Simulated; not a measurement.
# Cd2C2O6, r2SCAN: a self-consistent calculation at fixed positions

Program: an electronic-structure code (development build), plane waves with its own PAW datasets. The cell matches entry 1011341 of the Crystallography Open Database, at 1.000 times its volume per atom.

## Input

Lengths are in Å, energies in eV and positions fractional. Keys for the starting density, mixing and convergence are left out.

```yaml
crystal:
  lattice:
    - [1.974726, -4.498565, 0.0]
    - [1.974726, -1.815852, -4.115785]
    - [4.136643, 1.815852, 4.115785]
  atoms:
    - { symbol: Cd, position: [0.0, 0.0, 0.0] }
    - { symbol: Cd, position: [0.5, 0.0, 0.5] }
    - { symbol: C, position: [0.75, 0.5, 0.75] }
    - { symbol: C, position: [0.25, 0.5, 0.25] }
    - { symbol: O, position: [0.25, 0.5, 0.75] }
    - { symbol: O, position: [0.25, 0.0, 0.75] }
    - { symbol: O, position: [0.75, 0.0, 0.75] }
    - { symbol: O, position: [0.75, 0.5, 0.25] }
    - { symbol: O, position: [0.75, 0.0, 0.25] }
    - { symbol: O, position: [0.25, 0.0, 0.25] }
kpoints:
  mp_grid: { grid: [5, 5, 4], shift: [0.0, 0.0, 0.0] }
magnetization:
  spin_polarized: false
scf:
  occupations: { method: gaussian, width: 0.0331 }
  lower_state_search: "off"
hamiltonian:
  pseudopotentials: { kind: paw }
  xc: r2scan
basis:
  ecutwfc: 500
```

## Result

- Free energy: -20415.7857 eV per cell, -2041.5786 eV per atom (its zero depends on the PAW datasets)
- Energy extrapolated to zero smearing: -20415.7831 eV per cell
- Valence electrons: 84
- k-points at the start of the run: 33
- Spin: not polarised

Electrons near each atom are the smooth valence density's integral over a sphere (radii in Å: Cd 1.40, C 1.06, O 0.95). The spheres may overlap, only waves up to 11 Å⁻¹ are summed, and the values aren't ionic charges.

| Atom | Electrons |
|---|---|
| Cd 1 | 19.88 |
| Cd 2 | 19.88 |
| C 3 | 2.68 |
| C 4 | 2.68 |
| O 5 | 5.57 |
| O 6 | 5.57 |
| O 7 | 5.57 |
| O 8 | 5.57 |
| O 9 | 5.57 |
| O 10 | 5.57 |

Long-wave Fourier components of the smooth valence density, as its integral over the cell times exp(-iG·r), in electrons:

| h k l | d, Å | Re | Im |
|---|---|---|---|
| 0 1 0 | 3.769 | 35.2 | 0.00 |
| 1 0 1 | 3.769 | 35.2 | 0.00 |
| 1 1 -1 | 3.769 | 35.2 | 0.00 |
| 0 1 -2 | 2.937 | 21.2 | 0.00 |
| 1 0 -1 | 2.937 | 21.2 | 0.00 |
| 1 1 1 | 2.937 | 21.2 | 0.00 |
| 0 0 2 | 2.707 | -3.11 | 0.00 |
| 1 2 -1 | 2.457 | 18.1 | 0.00 |
| 1 -1 1 | 2.457 | 18.1 | 0.00 |
| 2 1 0 | 2.457 | 18.1 | 0.00 |
| 2 2 0 | 2.058 | -1.36 | 0.00 |
| 0 2 -2 | 2.058 | -1.36 | 0.00 |
| 2 0 0 | 2.058 | -1.36 | 0.00 |
| 0 2 0 | 1.884 | 35.2 | 0.00 |

This state isn't known to be the ground state.
